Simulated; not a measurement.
# O6CoReSr2, r2SCANh: a self-consistent calculation at fixed positions

Program: an electronic-structure code (development build), plane waves with its own PAW datasets. The cell matches entry 4031263 of the Crystallography Open Database, at 1.026 times its volume per atom.

## Input

Lengths are in Å, energies in eV and positions fractional. Keys for the starting density, mixing and convergence are left out.

```yaml
crystal:
  lattice:
    - [0.0, 5.610403, 0.0]
    - [5.610403, 0.0, 0.0]
    - [2.805202, 2.805202, -4.009606]
  atoms:
    - { symbol: O, position: [0.2282, 0.2897, 0.0] }
    - { symbol: O, position: [0.2897, 0.7718, 0.0] }
    - { symbol: O, position: [0.7718, 0.7103, 0.0] }
    - { symbol: O, position: [0.7103, 0.2282, 0.0] }
    - { symbol: Co, position: [0.0, 0.0, 0.0] }
    - { symbol: Re, position: [0.5, 0.5, 0.0] }
    - { symbol: Sr, position: [0.75, 0.25, 0.5] }
    - { symbol: Sr, position: [0.25, 0.75, 0.5] }
    - { symbol: O, position: [0.2575, 0.2575, 0.485] }
    - { symbol: O, position: [0.7425, 0.7425, 0.515] }
kpoints:
  mp_grid: { grid: [2, 2, 3], shift: [0, 0, 0] }
magnetization:
  spin_polarized: false
scf:
  occupations: { method: fermi_dirac }
hamiltonian:
  pseudopotentials: { kind: paw }
  xc: r2scanh
basis:
  ecutwfc: 500
```

## Result

The hybrid ran on the mesh above. Its free energy and density were then corrected to a 4×4×5 mesh, by adding the change that an r2SCAN run showed between the two meshes.

- Free energy: -26535.6858 eV per cell, -2653.5686 eV per atom (its zero depends on the PAW datasets)
- Valence electrons: 88
- k-points at the start of the run: 8
- Spin: not polarised

Electrons near each atom are the smooth valence density's integral over a sphere (radii in Å: O 0.95, Co 1.39, Re 1.40, Sr 1.40). The spheres may overlap, only waves up to 11 Å⁻¹ are summed, and the values aren't ionic charges.

| Atom | Electrons |
|---|---|
| O 1 | 5.76 |
| O 2 | 5.76 |
| O 3 | 5.76 |
| O 4 | 5.76 |
| Co 5 | 16.63 |
| Re 6 | 14.52 |
| Sr 7 | 8.00 |
| Sr 8 | 8.00 |
| O 9 | 5.75 |
| O 10 | 5.75 |

Long-wave Fourier components of the smooth valence density, as its integral over the cell times exp(-iG·r), in electrons:

| h k l | d, Å | Re | Im |
|---|---|---|---|
| 0 1 0 | 4.597 | 1.86 | 0.00 |
| 0 1 1 | 4.597 | 1.86 | 0.00 |
| 1 0 0 | 4.597 | 1.87 | 0.00 |
| 1 0 1 | 4.597 | 1.86 | 0.00 |
| 0 0 1 | 4.010 | 22.3 | 0.00 |
| 1 -1 0 | 3.967 | 21.5 | 0.00 |
| 1 1 1 | 3.967 | 21.5 | 0.00 |
| 1 -1 1 | 2.820 | 18.9 | 0.00 |
| 1 -1 -1 | 2.820 | 18.8 | 0.00 |
| 1 1 0 | 2.820 | 18.8 | 0.00 |
| 1 1 2 | 2.820 | 18.9 | 0.00 |
| 0 2 1 | 2.805 | 20.7 | 0.00 |
| 2 0 1 | 2.805 | 20.7 | 0.00 |
| 0 1 2 | 2.413 | 5.09 | 0.00 |

This state isn't known to be the ground state.
